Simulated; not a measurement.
# Er2N2, r2SCAN +U: a self-consistent calculation at fixed positions

Program: an electronic-structure code (development build), plane waves with its own PAW datasets. The cell is a known structure type with other elements put in, at an estimated volume. It was generated, and needn't be a real material.

## Input

Lengths are in Å, energies in eV and positions fractional. Keys for the starting density, mixing and convergence are left out.

```yaml
crystal:
  lattice:
    - [2.42784676, 2.42784676, 0.0]
    - [-2.42784676, 2.42784676, 0.0]
    - [0.0, 0.0, 4.85569353]
  atoms:
    - { symbol: Er, position: [0.0, 0.0, 0.0], spin: 3.0 }
    - { symbol: Er, position: [0.5, 0.5, 0.5], spin: 3.0 }
    - { symbol: "N", position: [0.0, 0.0, 0.5] }
    - { symbol: "N", position: [0.5, 0.5, 0.0] }
kpoints:
  mp_grid: { grid: [5, 5, 4], shift: [0.5, 0.5, 0.5] }
magnetization:
  spin_polarized: true
scf:
  occupations: { method: fermi_dirac, width: 0.0668 }
hamiltonian:
  pseudopotentials: { kind: paw }
  xc: r2scan
  hubbard:
    projectors: all-electron-ortho-atomic
    sites: [{ species: Er, l: f, u_eff: 2.35 }]
basis:
  ecutwfc: 500
```

## Result

- Free energy: -24976.5990 eV per cell, -6244.1498 eV per atom (its zero depends on the PAW datasets)
- Energy extrapolated to zero smearing: -24976.5990 eV per cell
- Valence electrons: 54
- k-points at the start of the run: 50 (the crystal's symmetry wasn't imposed)
- Spin: collinear
- Total spin moment of the cell: about 6.0 μB

Electrons near each atom are the smooth valence density's integral over a sphere (radii in Å: Er 1.40, N 1.02). The spheres may overlap, only waves up to 11 Å⁻¹ are summed, and the values aren't ionic charges. The spin moments are the program's own, from other spheres that don't overlap.

| Atom | Electrons | Spin moment, μB |
|---|---|---|
| Er 1 | 19.98 | 2.99 |
| Er 2 | 19.98 | 2.99 |
| N 3 | 4.88 | -0.04 |
| N 4 | 4.88 | -0.04 |

Long-wave Fourier components of the smooth valence density, as its integral over the cell times exp(-iG·r), in electrons:

| h k l | d, Å | Re | Im |
|---|---|---|---|
| 0 1 1 | 2.803 | 20.8 | 0.00 |
| 0 1 -1 | 2.803 | 20.8 | 0.00 |
| 1 0 1 | 2.803 | 20.8 | 0.00 |
| 1 0 -1 | 2.803 | 20.8 | 0.00 |
| 0 0 2 | 2.428 | 30.3 | 0.00 |
| 1 1 0 | 2.428 | 30.3 | 0.00 |
| 1 -1 0 | 2.428 | 30.3 | 0.00 |
| 1 1 2 | 1.717 | 19.3 | 0.00 |
| 1 1 -2 | 1.717 | 19.3 | 0.00 |
| 1 -1 2 | 1.717 | 19.3 | 0.00 |
| 1 -1 -2 | 1.717 | 19.3 | 0.00 |
| 0 2 0 | 1.717 | 19.3 | 0.00 |
| 2 0 0 | 1.717 | 19.3 | 0.00 |
| 0 1 3 | 1.464 | 10.8 | 0.00 |

This state isn't known to be the ground state. An open f shell has many self-consistent states, and a run often ends in a higher one.
